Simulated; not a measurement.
# Ga4Fe2, PBE: a self-consistent calculation at fixed positions

Program: an electronic-structure code (development build), plane waves with its own PAW datasets. The cell is a known structure type with other elements put in, then strained and with its atoms displaced. It was generated, and needn't be a real material.

## Input

Lengths are in Å, energies in eV and positions fractional. Keys for the starting density, mixing and convergence are left out.

```yaml
crystal:
  lattice:
    - [0.061815, -0.000839, 4.767284]
    - [3.005122, -2.999846, 2.422111]
    - [2.777897, 2.834435, -2.346203]
  atoms:
    - { symbol: Ga, position: [0.609158, 0.456987, 0.801181] }
    - { symbol: Ga, position: [0.266679, 0.13548, 0.483251] }
    - { symbol: Ga, position: [0.29362, 0.552191, 0.185047] }
    - { symbol: Ga, position: [0.779024, 0.846304, 0.393012] }
    - { symbol: Fe, position: [0.248027, 0.943373, 0.957172] }
    - { symbol: Fe, position: [0.735042, 0.03506, 0.012219] }
kpoints:
  mp_grid: { grid: [5, 4, 5], shift: [0.5, 0.0, 0.5] }
magnetization:
  spin_polarized: false
scf:
  occupations: { method: fermi_dirac }
  lower_state_search: "off"
hamiltonian:
  pseudopotentials: { kind: paw }
  xc: pbe
basis:
  ecutwfc: 420
```

## Result

- Free energy: -24090.4231 eV per cell, -4015.0705 eV per atom (its zero depends on the PAW datasets)
- Energy extrapolated to zero smearing: -24090.3190 eV per cell
- Valence electrons: 84
- k-points at the start of the run: 51
- Spin: not polarised

Electrons near each atom are the smooth valence density's integral over a sphere (radii in Å: Ga 1.40, Fe 1.40). The spheres may overlap, only waves up to 11 Å⁻¹ are summed, and the values aren't ionic charges.

| Atom | Electrons |
|---|---|
| Ga 1 | 12.54 |
| Ga 2 | 12.53 |
| Ga 3 | 12.41 |
| Ga 4 | 12.79 |
| Fe 5 | 16.39 |
| Fe 6 | 16.62 |

Long-wave Fourier components of the smooth valence density, as its integral over the cell times exp(-iG·r), in electrons:

| h k l | d, Å | Re | Im |
|---|---|---|---|
| 0 1 0 | 4.223 | 18.5 | 3.08 |
| 0 0 1 | 3.990 | 14.8 | -4.75 |
| 1 1 0 | 3.724 | 5.86 | 6.36 |
| 1 0 0 | 3.690 | -10.9 | -3.46 |
| 1 1 -1 | 3.688 | 5.52 | -6.53 |
| 1 0 -1 | 3.630 | 0.48 | 6.49 |
| 0 1 -1 | 2.913 | -2.24 | 5.00 |
| 0 1 1 | 2.887 | 12.8 | 0.41 |
| 2 1 -1 | 2.383 | 4.45 | -1.49 |
| 1 2 0 | 2.338 | -19.5 | -1.22 |
| 1 2 -1 | 2.336 | 21.5 | -5.60 |
| 1 -1 0 | 2.313 | 10.0 | -0.96 |
| 1 -1 -1 | 2.292 | -32.8 | 5.56 |
| 1 1 1 | 2.257 | 33.1 | 9.88 |

This state isn't known to be the ground state.
